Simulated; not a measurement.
# V2O2Cl2, PBE0: a self-consistent calculation at fixed positions

Program: an electronic-structure code (development build), plane waves with its own PAW datasets. The cell is a known structure type with other elements put in, then strained and with its atoms displaced. It was generated, and needn't be a real material.

## Input

Lengths are in Å, energies in eV and positions fractional. Keys for the starting density, mixing and convergence are left out.

```yaml
crystal:
  lattice:
    - [3.738648, 0.047056, 0.032749]
    - [0.042133, 3.329743, -0.065292]
    - [0.07309, -0.162748, 7.985284]
  atoms:
    - { symbol: V, position: [0.262324, 0.24426, 0.100417], spin: 2.0 }
    - { symbol: V, position: [0.743666, 0.757034, 0.89854], spin: -2.0 }
    - { symbol: O, position: [0.254515, 0.757166, 0.965811], spin: 0.0 }
    - { symbol: O, position: [0.76707, 0.216835, 0.027248], spin: 0.0 }
    - { symbol: Cl, position: [0.263623, 0.749027, 0.337745], spin: 0.0 }
    - { symbol: Cl, position: [0.747387, 0.24667, 0.677297], spin: 0.0 }
kpoints:
  mp_grid: { grid: [5, 5, 3], shift: [0, 0, 0] }
magnetization:
  spin_polarized: true
scf:
  occupations: { method: fermi_dirac }
hamiltonian:
  pseudopotentials: { kind: paw }
  xc: pbe0
basis:
  ecutwfc: 420
```

## Result

- Free energy: -9125.4868 eV per cell, -1520.9145 eV per atom (its zero depends on the PAW datasets)
- Energy extrapolated to zero smearing: -9125.4868 eV per cell
- Valence electrons: 52
- k-points at the start of the run: 38
- Spin: collinear
- Total spin moment of the cell: about 0.0 μB

Electrons near each atom are the smooth valence density's integral over a sphere (radii in Å: V 1.40, O 0.95, Cl 1.28). The spheres may overlap, only waves up to 11 Å⁻¹ are summed, and the values aren't ionic charges. The spin moments are the program's own, from other spheres that don't overlap.

| Atom | Electrons | Spin moment, μB |
|---|---|---|
| V 1 | 12.65 | 1.47 |
| V 2 | 12.97 | -1.40 |
| O 3 | 5.90 | 0.01 |
| O 4 | 5.92 | -0.02 |
| Cl 5 | 6.23 | 0.00 |
| Cl 6 | 6.27 | 0.00 |

Long-wave Fourier components of the smooth valence density, as its integral over the cell times exp(-iG·r), in electrons:

| h k l | d, Å | Re | Im |
|---|---|---|---|
| 0 0 1 | 7.979 | 24.3 | 0.61 |
| 0 0 2 | 3.990 | 10.2 | 0.98 |
| 1 0 0 | 3.737 | -1.18 | 0.03 |
| 1 0 1 | 3.409 | -16.2 | 0.65 |
| 1 0 -1 | 3.360 | 15.4 | 0.03 |
| 0 1 0 | 3.327 | 1.97 | 0.11 |
| 0 1 -1 | 3.116 | 6.79 | -0.29 |
| 0 1 1 | 3.028 | -3.48 | -0.24 |
| 1 0 2 | 2.753 | -6.34 | -0.58 |
| 1 0 -2 | 2.703 | 6.74 | -0.33 |
| 0 0 3 | 2.660 | 7.87 | -0.42 |
| 0 1 -2 | 2.607 | 22.9 | 0.50 |
| 1 1 0 | 2.517 | -1.28 | 0.34 |
| 0 1 2 | 2.506 | -19.8 | 0.06 |

This state isn't known to be the ground state. A hybrid can settle in a wrong state on a partly filled d or f shell, so these values are doubtful.
